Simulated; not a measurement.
# Pt6Pb2Ga2, a composed functional: a self-consistent calculation at fixed positions

Program: an electronic-structure code (development build), plane waves with its own PAW datasets. The cell is a known structure type with other elements put in, at an estimated volume. It was generated, and needn't be a real material.

## Input

Lengths are in Å, energies in eV and positions fractional. Keys for the starting density, mixing and convergence are left out.

```yaml
crystal:
  lattice:
    - [5.729464, 0.0, 0.0]
    - [0.0, 5.729464, 0.0]
    - [0.0, 0.0, 5.406653]
  atoms:
    - { symbol: Pt, position: [0.0, 0.5, 0.1451] }
    - { symbol: Pt, position: [0.5, 0.0, 0.8549] }
    - { symbol: Pt, position: [0.25, 0.25, 0.5] }
    - { symbol: Pt, position: [0.25, 0.75, 0.5] }
    - { symbol: Pt, position: [0.75, 0.75, 0.5] }
    - { symbol: Pt, position: [0.75, 0.25, 0.5] }
    - { symbol: Pb, position: [0.0, 0.0, 0.0] }
    - { symbol: Pb, position: [0.5, 0.5, 0.0] }
    - { symbol: Ga, position: [0.0, 0.5, 0.7211] }
    - { symbol: Ga, position: [0.5, 0.0, 0.2789] }
kpoints:
  mp_grid: { grid: [2, 2, 3], shift: [0, 0, 0] }
magnetization:
  spin_polarized: false
scf:
  occupations: { method: fermi_dirac, width: 0.0328 }
hamiltonian:
  pseudopotentials: { kind: paw }
  xc:
    exchange: pbe
    correlation: pbe
    exx: { coeff: 0.223, omega: 0.146 }
basis:
  ecutwfc: 420
```

## Result

The hybrid ran on the mesh above. Its free energy and density were then corrected to a 3×3×4 mesh, by adding the change that a PBE run showed between the two meshes.

- Free energy: -106537.5008 eV per cell, -10653.7501 eV per atom (its zero depends on the PAW datasets)
- Valence electrons: 162
- k-points at the start of the run: 6
- Spin: not polarised

Electrons near each atom are the smooth valence density's integral over a sphere (radii in Å: Pt 1.40, Pb 1.40, Ga 1.40). The spheres may overlap, only waves up to 11 Å⁻¹ are summed, and the values aren't ionic charges.

| Atom | Electrons |
|---|---|
| Pt 1 | 17.14 |
| Pt 2 | 17.14 |
| Pt 3 | 17.14 |
| Pt 4 | 17.14 |
| Pt 5 | 17.14 |
| Pt 6 | 17.14 |
| Pb 7 | 11.92 |
| Pb 8 | 11.92 |
| Ga 9 | 13.04 |
| Ga 10 | 13.04 |

Long-wave Fourier components of the smooth valence density, as its integral over the cell times exp(-iG·r), in electrons:

| h k l | d, Å | Re | Im |
|---|---|---|---|
| 0 0 1 | 5.407 | -24.1 | 0.00 |
| 1 1 0 | 4.051 | -28.7 | 0.00 |
| 1 -1 0 | 4.051 | -28.7 | 0.00 |
| 0 1 1 | 3.932 | 0.00 | 0.77 |
| 0 1 -1 | 3.932 | 0.00 | -0.77 |
| 1 0 1 | 3.932 | 0.00 | -0.77 |
| 1 0 -1 | 3.932 | 0.00 | 0.77 |
| 1 1 1 | 3.242 | 5.02 | 0.00 |
| 1 1 -1 | 3.242 | 5.02 | 0.00 |
| 1 -1 1 | 3.242 | 5.02 | 0.00 |
| 1 -1 -1 | 3.242 | 5.02 | 0.00 |
| 0 2 0 | 2.865 | 11.0 | 0.00 |
| 2 0 0 | 2.865 | 11.0 | 0.00 |
| 0 0 2 | 2.703 | 31.8 | 0.00 |

This state isn't known to be the ground state.
